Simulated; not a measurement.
# S4Si2, a composed functional: a self-consistent calculation at fixed positions

Program: an electronic-structure code (development build), plane waves with its own PAW datasets. The cell is strained, with displaced atoms. It was generated, and needn't be a real material.

## Input

Lengths are in Å, energies in eV and positions fractional. Keys for the starting density, mixing and convergence are left out.

```yaml
crystal:
  lattice:
    - [-0.030522, 5.333167, -0.030392]
    - [5.393326, -0.030522, 0.033741]
    - [2.654266, 2.675765, -4.345716]
  atoms:
    - { symbol: S, position: [0.368517, 0.327231, 0.769506] }
    - { symbol: S, position: [0.647289, 0.129463, 0.268206] }
    - { symbol: S, position: [0.851285, 0.899867, 0.772511] }
    - { symbol: S, position: [0.124628, 0.634979, 0.22073] }
    - { symbol: Si, position: [0.011901, 0.015122, 0.013743] }
    - { symbol: Si, position: [0.74036, 0.254896, 0.51348] }
kpoints:
  mp_grid: { grid: [4, 4, 4], shift: [0.0, 0.5, 0.5] }
magnetization:
  spin_polarized: false
scf:
  occupations: { method: fermi_dirac, width: 0.0145 }
  lower_state_search: "off"
hamiltonian:
  pseudopotentials: { kind: paw }
  xc: { exchange: r2scan, correlation: pbesol }
basis:
  ecutwfc: 500
```

## Result

- Free energy: -4920.9726 eV per cell, -820.1621 eV per atom (its zero depends on the PAW datasets)
- Energy extrapolated to zero smearing: -4920.9726 eV per cell
- Valence electrons: 32
- k-points at the start of the run: 32
- Spin: not polarised

Electrons near each atom are the smooth valence density's integral over a sphere (radii in Å: S 1.32, Si 1.40). The spheres may overlap, only waves up to 11 Å⁻¹ are summed, and the values aren't ionic charges.

| Atom | Electrons |
|---|---|
| S 1 | 5.83 |
| S 2 | 5.63 |
| S 3 | 5.52 |
| S 4 | 5.53 |
| Si 5 | 4.32 |
| Si 6 | 4.29 |

Long-wave Fourier components of the smooth valence density, as its integral over the cell times exp(-iG·r), in electrons:

| h k l | d, Å | Re | Im |
|---|---|---|---|
| 0 1 0 | 4.608 | 3.64 | -3.42 |
| 1 0 1 | 4.569 | 2.99 | -4.01 |
| 0 1 1 | 4.558 | 2.98 | 3.81 |
| 1 0 0 | 4.523 | 2.07 | 2.56 |
| 0 0 1 | 4.347 | 1.34 | 0.05 |
| 1 -1 0 | 3.813 | -0.29 | 0.21 |
| 1 1 1 | 3.771 | -0.14 | -1.16 |
| 1 -1 1 | 2.891 | 2.23 | 9.55 |
| 1 1 0 | 2.849 | 1.45 | 9.43 |
| 1 1 2 | 2.847 | 0.95 | -9.64 |
| 1 -1 -1 | 2.843 | 2.14 | -9.23 |
| 0 2 1 | 2.696 | -6.67 | -0.07 |
| 2 0 1 | 2.666 | -6.84 | 0.03 |
| 0 1 -1 | 2.566 | -0.53 | 0.17 |

This state isn't known to be the ground state.
